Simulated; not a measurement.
# Al2N6Ti8, r2SCAN: a self-consistent calculation at fixed positions

Program: an electronic-structure code (development build), plane waves with its own PAW datasets. The cell is strained, with displaced atoms. It was generated, and needn't be a real material.

## Input

Lengths are in Å, energies in eV and positions fractional. Keys for the starting density, mixing and convergence are left out.

```yaml
crystal:
  lattice:
    - [1.47194, 2.561677, 0.046563]
    - [-1.498973, 2.577284, 0.015869]
    - [0.240095, 0.281948, 23.350228]
  atoms:
    - { symbol: Al, position: [0.316476, 0.341818, 0.246711] }
    - { symbol: Al, position: [0.67229, 0.691952, 0.75103] }
    - { symbol: "N", position: [0.988302, 0.999585, 0.997589] }
    - { symbol: "N", position: [0.995878, 0.021939, 0.496548] }
    - { symbol: Ti, position: [0.976245, 0.980398, 0.155694] }
    - { symbol: Ti, position: [0.023898, 0.970635, 0.651128] }
    - { symbol: Ti, position: [0.00488, 0.008484, 0.343316] }
    - { symbol: Ti, position: [0.05526, 0.94623, 0.845454] }
    - { symbol: Ti, position: [0.360315, 0.315708, 0.05007] }
    - { symbol: Ti, position: [0.651787, 0.669888, 0.556912] }
    - { symbol: Ti, position: [0.379209, 0.337847, 0.446371] }
    - { symbol: Ti, position: [0.65834, 0.679857, 0.947972] }
    - { symbol: "N", position: [0.666818, 0.638174, 0.107194] }
    - { symbol: "N", position: [0.378216, 0.277459, 0.601854] }
    - { symbol: "N", position: [0.637001, 0.701202, 0.394967] }
    - { symbol: "N", position: [0.315525, 0.328256, 0.898402] }
kpoints:
  mp_grid: { grid: [7, 7, 1], shift: [0.5, 0.0, 0.5] }
magnetization:
  spin_polarized: false
scf:
  occupations: { method: gaussian, width: 0.0129 }
  lower_state_search: "off"
hamiltonian:
  pseudopotentials: { kind: paw }
  xc: r2scan
basis:
  ecutwfc: 500
```

## Result

- Free energy: -23449.6870 eV per cell, -1465.6054 eV per atom (its zero depends on the PAW datasets)
- Energy extrapolated to zero smearing: -23449.6870 eV per cell
- Valence electrons: 132
- k-points at the start of the run: 25
- Spin: not polarised

Electrons near each atom are the smooth valence density's integral over a sphere (radii in Å: Al 1.40, N 1.02, Ti 1.40). The spheres may overlap, only waves up to 11 Å⁻¹ are summed, and the values aren't ionic charges.

| Atom | Electrons |
|---|---|
| Al 1 | 2.24 |
| Al 2 | 2.16 |
| N 3 | 5.16 |
| N 4 | 5.06 |
| Ti 5 | 11.46 |
| Ti 6 | 11.45 |
| Ti 7 | 11.33 |
| Ti 8 | 11.33 |
| Ti 9 | 11.60 |
| Ti 10 | 11.86 |
| Ti 11 | 11.81 |
| Ti 12 | 11.90 |
| N 13 | 5.08 |
| N 14 | 5.24 |
| N 15 | 5.12 |
| N 16 | 5.13 |

Long-wave Fourier components of the smooth valence density, as the integral over the cell of the density times exp(-iG·r), in electrons:

| h k l | d, Å | Re | Im |
|---|---|---|---|
| 0 0 1 | 23.341 | 0.10 | -0.17 |
| 0 0 2 | 11.671 | 28.8 | -0.11 |
| 0 0 3 | 7.780 | 0.98 | 2.13 |
| 0 0 4 | 5.835 | -23.3 | 0.15 |
| 0 0 5 | 4.668 | 3.51 | 0.58 |
| 0 0 6 | 3.890 | 11.1 | 2.62 |
| 0 0 7 | 3.334 | 1.91 | -3.31 |
| 0 0 8 | 2.918 | -8.88 | 1.53 |
| 0 0 9 | 2.594 | -0.14 | -1.61 |
| 0 1 0 | 2.584 | 14.3 | 2.99 |
| 0 1 -1 | 2.570 | 2.94 | 1.04 |
| 1 1 0 | 2.569 | 14.5 | 1.49 |
| 0 1 1 | 2.566 | -4.36 | 1.21 |
| 1 1 1 | 2.560 | 0.65 | -0.07 |

This state isn't known to be the ground state.
